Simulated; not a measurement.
# Cu2Se2, PBE +U: a self-consistent calculation at fixed positions

Program: an electronic-structure code (development build), plane waves with its own PAW datasets. The cell is a known structure type with other elements put in, at an estimated volume. It was generated, and needn't be a real material.

## Input

Lengths are in Å, energies in eV and positions fractional. Keys for the starting density, mixing and convergence are left out.

```yaml
crystal:
  lattice:
    - [5.3563695, 2.67818475, 2.67818475]
    - [2.67818475, 5.3563695, 2.67818475]
    - [2.67818475, 2.67818475, 5.3563695]
  atoms:
    - { symbol: Cu, position: [0.0, 0.0, 0.0], spin: 1.0 }
    - { symbol: Cu, position: [0.5, 0.5, 0.5], spin: 1.0 }
    - { symbol: Se, position: [0.25, 0.25, 0.25] }
    - { symbol: Se, position: [0.75, 0.75, 0.75] }
kpoints:
  mp_grid: { grid: [6, 6, 6], shift: [0.5, 0.5, 0.5] }
magnetization:
  spin_polarized: true
scf:
  occupations: { method: fermi_dirac }
hamiltonian:
  pseudopotentials: { kind: paw }
  xc: pbe
  hubbard:
    projectors: all-electron-ortho-atomic
    sites: [{ species: Cu, l: d, u_eff: 5.17 }]
basis:
  ecutwfc: 420
```

## Result

- Free energy: -24187.2455 eV per cell, -6046.8114 eV per atom (its zero depends on the PAW datasets)
- Energy extrapolated to zero smearing: -24187.2009 eV per cell
- Valence electrons: 70
- k-points at the start of the run: 28
- Spin: collinear, with every site's spin moment under 0.01 μB

Electrons near each atom are the smooth valence density's integral over a sphere (radii in Å: Cu 1.40, Se 1.40). The spheres may overlap, only waves up to 11 Å⁻¹ are summed, and the values aren't ionic charges.

| Atom | Electrons |
|---|---|
| Cu 1 | 18.33 |
| Cu 2 | 18.33 |
| Se 3 | 14.89 |
| Se 4 | 14.89 |

Long-wave Fourier components of the smooth valence density, as the integral over the cell of the density times exp(-iG·r), in electrons:

| h k l | d, Å | Re | Im |
|---|---|---|---|
| 1 0 1 | 3.092 | 7.46 | 0.00 |
| 0 1 1 | 3.092 | 7.46 | 0.00 |
| 1 1 0 | 3.092 | 7.46 | 0.00 |
| 2 2 2 | 3.092 | 7.43 | 0.00 |
| 1 2 1 | 2.678 | 47.5 | 0.00 |
| 2 1 1 | 2.678 | 47.5 | 0.00 |
| 1 1 2 | 2.678 | 47.5 | 0.00 |
| 0 1 -1 | 1.894 | 36.6 | 0.00 |
| 1 -1 0 | 1.894 | 36.6 | 0.00 |
| 1 0 -1 | 1.894 | 36.6 | 0.00 |
| 3 2 3 | 1.894 | 36.6 | 0.00 |
| 3 3 2 | 1.894 | 36.6 | 0.00 |
| 2 3 3 | 1.894 | 36.6 | 0.00 |
| 2 0 0 | 1.615 | 6.54 | 0.00 |

This state isn't known to be the ground state.
